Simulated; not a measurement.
# ScGa3, PBE with spin-orbit coupling: a self-consistent calculation at fixed positions

Program: an electronic-structure code (development build), plane waves with its own PAW datasets. The cell matches entry 1523115 of the Crystallography Open Database, at 1.033 times its volume per atom.

## Input

Lengths are in Å, energies in eV and positions fractional. Keys for the starting density, mixing and convergence are left out.

```yaml
crystal:
  lattice:
    - [4.139239, 0.0, 0.0]
    - [0.0, 4.139239, 0.0]
    - [0.0, 0.0, 4.139239]
  atoms:
    - { symbol: Sc, position: [0.0, 0.0, 0.0] }
    - { symbol: Ga, position: [0.0, 0.5, 0.5] }
    - { symbol: Ga, position: [0.5, 0.0, 0.5] }
    - { symbol: Ga, position: [0.5, 0.5, 0.0] }
kpoints:
  mp_grid: { grid: [4, 4, 4], shift: [0.0, 0.0, 0.0] }
magnetization:
  noncollinear: true
  spin_orbit: true
scf:
  occupations: { method: gaussian, width: 0.0151 }
hamiltonian:
  pseudopotentials: { kind: paw_fr }
  xc: pbe
basis:
  ecutwfc: 420
```

## Result

- Free energy: -13487.1716 eV per cell, -3371.7929 eV per atom (its zero depends on the PAW datasets)
- Energy extrapolated to zero smearing: -13487.1709 eV per cell
- Valence electrons: 50
- k-points at the start of the run: 10
- Spin: spinor wavefunctions, with every site's spin moment under 0.01 μB

Electrons near each atom are the smooth valence density's integral over a sphere (radii in Å: Sc 1.40, Ga 1.40). The spheres may overlap, only waves up to 11 Å⁻¹ are summed, and the values aren't ionic charges.

| Atom | Electrons |
|---|---|
| Sc 1 | 9.66 |
| Ga 2 | 12.04 |
| Ga 3 | 12.04 |
| Ga 4 | 12.04 |

Long-wave Fourier components of the smooth valence density, as its integral over the cell times exp(-iG·r), in electrons:

| h k l | d, Å | Re | Im |
|---|---|---|---|
| 0 0 1 | 4.139 | -2.55 | 0.00 |
| 0 1 0 | 4.139 | -2.55 | 0.00 |
| 1 0 0 | 4.139 | -2.55 | 0.00 |
| 0 1 1 | 2.927 | -2.83 | 0.00 |
| 0 1 -1 | 2.927 | -2.83 | 0.00 |
| 1 0 1 | 2.927 | -2.83 | 0.00 |
| 1 0 -1 | 2.927 | -2.83 | 0.00 |
| 1 1 0 | 2.927 | -2.83 | 0.00 |
| 1 -1 0 | 2.927 | -2.83 | 0.00 |
| 1 1 1 | 2.390 | 28.7 | 0.00 |
| 1 1 -1 | 2.390 | 28.7 | 0.00 |
| 1 -1 1 | 2.390 | 28.7 | 0.00 |
| 1 -1 -1 | 2.390 | 28.7 | 0.00 |
| 0 0 2 | 2.070 | 25.5 | 0.00 |

This state isn't known to be the ground state.
